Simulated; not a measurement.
# RbZn4As3, PBE: a self-consistent calculation at fixed positions

Program: an electronic-structure code (development build), plane waves with its own PAW datasets. The cell is a known structure type with other elements put in, at an estimated volume. It was generated, and needn't be a real material.

## Input

Lengths are in Å, energies in eV and positions fractional. Keys for the starting density, mixing and convergence are left out.

```yaml
crystal:
  lattice:
    - [4.140676, 0.0, 0.0]
    - [0.0, 4.140676, 0.0]
    - [0.0, 0.0, 10.474307]
  atoms:
    - { symbol: Rb, position: [0.0, 0.0, 0.5] }
    - { symbol: Zn, position: [0.0, 0.5, 0.15487] }
    - { symbol: Zn, position: [0.5, 0.0, 0.15487] }
    - { symbol: Zn, position: [0.0, 0.5, 0.84513] }
    - { symbol: Zn, position: [0.5, 0.0, 0.84513] }
    - { symbol: As, position: [0.5, 0.5, 0.28373] }
    - { symbol: As, position: [0.5, 0.5, 0.71627] }
    - { symbol: As, position: [0.0, 0.0, 0.0] }
kpoints:
  mp_grid: { grid: [4, 4, 2], shift: [0.0, 0.0, 0.5] }
magnetization:
  spin_polarized: false
scf:
  occupations: { method: fermi_dirac }
  lower_state_search: "off"
hamiltonian:
  pseudopotentials: { kind: paw }
  xc: pbe
basis:
  ecutwfc: 420
```

## Result

- Free energy: -31113.9639 eV per cell, -3889.2455 eV per atom (its zero depends on the PAW datasets)
- Energy extrapolated to zero smearing: -31113.9475 eV per cell
- Valence electrons: 102
- k-points at the start of the run: 6
- Spin: not polarised

Electrons near each atom are the smooth valence density's integral over a sphere (radii in Å: Rb 1.40, Zn 1.40, As 1.40). The spheres may overlap, only waves up to 11 Å⁻¹ are summed, and the values aren't ionic charges.

| Atom | Electrons |
|---|---|
| Rb 1 | 7.49 |
| Zn 2 | 11.35 |
| Zn 3 | 11.35 |
| Zn 4 | 11.35 |
| Zn 5 | 11.35 |
| As 6 | 14.23 |
| As 7 | 14.23 |
| As 8 | 14.36 |

Long-wave Fourier components of the smooth valence density, as its integral over the cell times exp(-iG·r), in electrons:

| h k l | d, Å | Re | Im |
|---|---|---|---|
| 0 0 1 | 10.474 | 26.1 | 0.00 |
| 0 0 2 | 5.237 | -19.5 | 0.00 |
| 0 1 0 | 4.141 | -6.44 | 0.00 |
| 1 0 0 | 4.141 | -6.44 | 0.00 |
| 0 1 1 | 3.851 | 11.1 | 0.00 |
| 0 1 -1 | 3.851 | 11.1 | 0.00 |
| 1 0 1 | 3.851 | 11.1 | 0.00 |
| 1 0 -1 | 3.851 | 11.1 | 0.00 |
| 0 0 3 | 3.491 | -16.1 | 0.00 |
| 0 1 2 | 3.248 | 34.5 | 0.00 |
| 0 1 -2 | 3.248 | 34.5 | 0.00 |
| 1 0 2 | 3.248 | 34.5 | 0.00 |
| 1 0 -2 | 3.248 | 34.5 | 0.00 |
| 1 1 0 | 2.928 | 0.66 | 0.00 |

This state isn't known to be the ground state.
